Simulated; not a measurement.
# SrTiO3, r2SCAN with spin-orbit coupling: a self-consistent calculation at fixed positions

Program: an electronic-structure code (development build), plane waves with its own PAW datasets. The cell is strained, with displaced atoms. It was generated, and needn't be a real material.

## Input

Lengths are in Å, energies in eV and positions fractional. Keys for the starting density, mixing and convergence are left out.

```yaml
crystal:
  lattice:
    - [3.861081, -0.004666, 0.016789]
    - [-0.004666, 3.871538, -0.019567]
    - [0.016789, -0.019567, 3.864355]
  atoms:
    - { symbol: Sr, position: [0.46475, 0.507343, 0.505423] }
    - { symbol: Ti, position: [0.981428, 0.007512, 0.993916], spin: 1, spin_axis: [0.00434, -0.00506, 0.99998] }
    - { symbol: O, position: [0.45919, 0.995485, 0.000144] }
    - { symbol: O, position: [0.995337, 0.487956, 0.017552] }
    - { symbol: O, position: [0.976178, 0.996918, 0.482239] }
kpoints:
  mp_grid: { grid: [5, 5, 5], shift: [0.5, 0.5, 0.0] }
magnetization:
  noncollinear: true
  spin_orbit: true
scf:
  occupations: { method: fermi_dirac }
hamiltonian:
  pseudopotentials: { kind: paw_fr }
  xc: r2scan
basis:
  ecutwfc: 500
```

## Result

- Free energy: -7769.3008 eV per cell, -1553.8602 eV per atom (its zero depends on the PAW datasets)
- Energy extrapolated to zero smearing: -7769.3008 eV per cell
- Valence electrons: 40
- k-points at the start of the run: 125
- Spin: spinor wavefunctions, with every site's spin moment under 0.01 μB

Electrons near each atom are the smooth valence density's integral over a sphere (radii in Å: Sr 1.40, Ti 1.40, O 0.95). The spheres may overlap, only waves up to 11 Å⁻¹ are summed, and the values aren't ionic charges.

| Atom | Electrons |
|---|---|
| Sr 1 | 8.08 |
| Ti 2 | 12.31 |
| O 3 | 5.81 |
| O 4 | 5.81 |
| O 5 | 5.80 |

Long-wave Fourier components of the smooth valence density, as its integral over the cell times exp(-iG·r), in electrons:

| h k l | d, Å | Re | Im |
|---|---|---|---|
| 0 1 0 | 3.871 | 7.62 | -0.28 |
| 0 0 1 | 3.864 | 7.60 | -0.63 |
| 1 0 0 | 3.861 | 7.81 | -0.74 |
| 0 1 -1 | 2.749 | 6.57 | -0.90 |
| 1 0 1 | 2.743 | 6.62 | -0.76 |
| 1 -1 0 | 2.737 | 6.32 | 1.97 |
| 1 1 0 | 2.731 | 6.52 | 0.22 |
| 0 1 1 | 2.721 | 6.45 | -0.70 |
| 1 0 -1 | 2.720 | 6.37 | 0.89 |
| 1 -1 1 | 2.248 | -7.99 | -0.69 |
| 1 1 -1 | 2.231 | -7.81 | -2.41 |
| 1 1 1 | 2.229 | -7.80 | -1.80 |
| 1 -1 -1 | 2.220 | -7.85 | -1.27 |
| 0 2 0 | 1.936 | 15.4 | 0.12 |

This state isn't known to be the ground state.
